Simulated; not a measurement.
# O2ErB2, r2SCAN +U: a self-consistent calculation at fixed positions

Program: an electronic-structure code (development build), plane waves with its own PAW datasets. The cell is a known structure type with other elements put in, at an estimated volume. It was generated, and needn't be a real material.

## Input

Lengths are in Å, energies in eV and positions fractional. Keys for the starting density, mixing and convergence are left out.

```yaml
crystal:
  lattice:
    - [0.0, 3.587585, 0.0]
    - [3.587585, 0.0, 0.0]
    - [1.793792, 1.793792, -4.298508]
  symmetry: { detect: false, time_reversal: true }
  atoms:
    - { symbol: O, position: [0.75, 0.25, 0.5] }
    - { symbol: O, position: [0.25, 0.75, 0.5] }
    - { symbol: Er, position: [0.0, 0.0, 0.0] }
    - { symbol: B, position: [0.39, 0.39, 0.22] }
    - { symbol: B, position: [0.61, 0.61, 0.78] }
kpoints:
  mp_grid: { grid: [5, 5, 4], shift: [0.0, 0.0, 0.5] }
magnetization:
  spin_polarized: false
scf:
  occupations: { method: cold, width: 0.0176 }
hamiltonian:
  pseudopotentials: { kind: paw }
  xc: r2scan
  hubbard:
    projectors: all-electron-ortho-atomic
    sites: [{ species: Er, l: f, u_eff: 2.33 }]
basis:
  ecutwfc: 500
```

## Result

- Free energy: -13540.6515 eV per cell, -2708.1303 eV per atom (its zero depends on the PAW datasets)
- Energy extrapolated to zero smearing: -13540.6514 eV per cell
- Valence electrons: 40
- k-points at the start of the run: 50
- Spin: not polarised

Electrons near each atom are the smooth valence density's integral over a sphere (radii in Å: O 0.95, Er 1.40, B 1.15). The spheres may overlap, only waves up to 11 Å⁻¹ are summed, and the values aren't ionic charges.

| Atom | Electrons |
|---|---|
| O 1 | 5.48 |
| O 2 | 5.48 |
| Er 3 | 20.08 |
| B 4 | 2.38 |
| B 5 | 2.38 |

Eigenvalues of the Hubbard occupation matrices (for one spin):

- Er 3 4f: 0.01 0.94 0.94 0.97 0.98 0.99 0.99

Long-wave Fourier components of the smooth valence density, as its integral over the cell times exp(-iG·r), in electrons:

| h k l | d, Å | Re | Im |
|---|---|---|---|
| 0 0 1 | 4.298 | 8.00 | 0.00 |
| 0 1 0 | 3.311 | 13.2 | 0.00 |
| 1 0 0 | 3.311 | 13.2 | 0.00 |
| 0 1 1 | 3.311 | 13.2 | 0.00 |
| 1 0 1 | 3.311 | 13.2 | 0.00 |
| 1 -1 0 | 2.537 | 6.83 | 0.00 |
| 1 1 1 | 2.537 | 6.81 | 0.00 |
| 0 1 -1 | 2.239 | 11.9 | 0.00 |
| 1 0 -1 | 2.239 | 11.9 | 0.00 |
| 0 1 2 | 2.239 | 11.9 | 0.00 |
| 1 0 2 | 2.239 | 11.9 | 0.00 |
| 1 1 0 | 2.185 | 18.3 | 0.00 |
| 1 -1 1 | 2.185 | 18.3 | 0.00 |
| 1 -1 -1 | 2.185 | 18.3 | 0.00 |

This state isn't known to be the ground state.
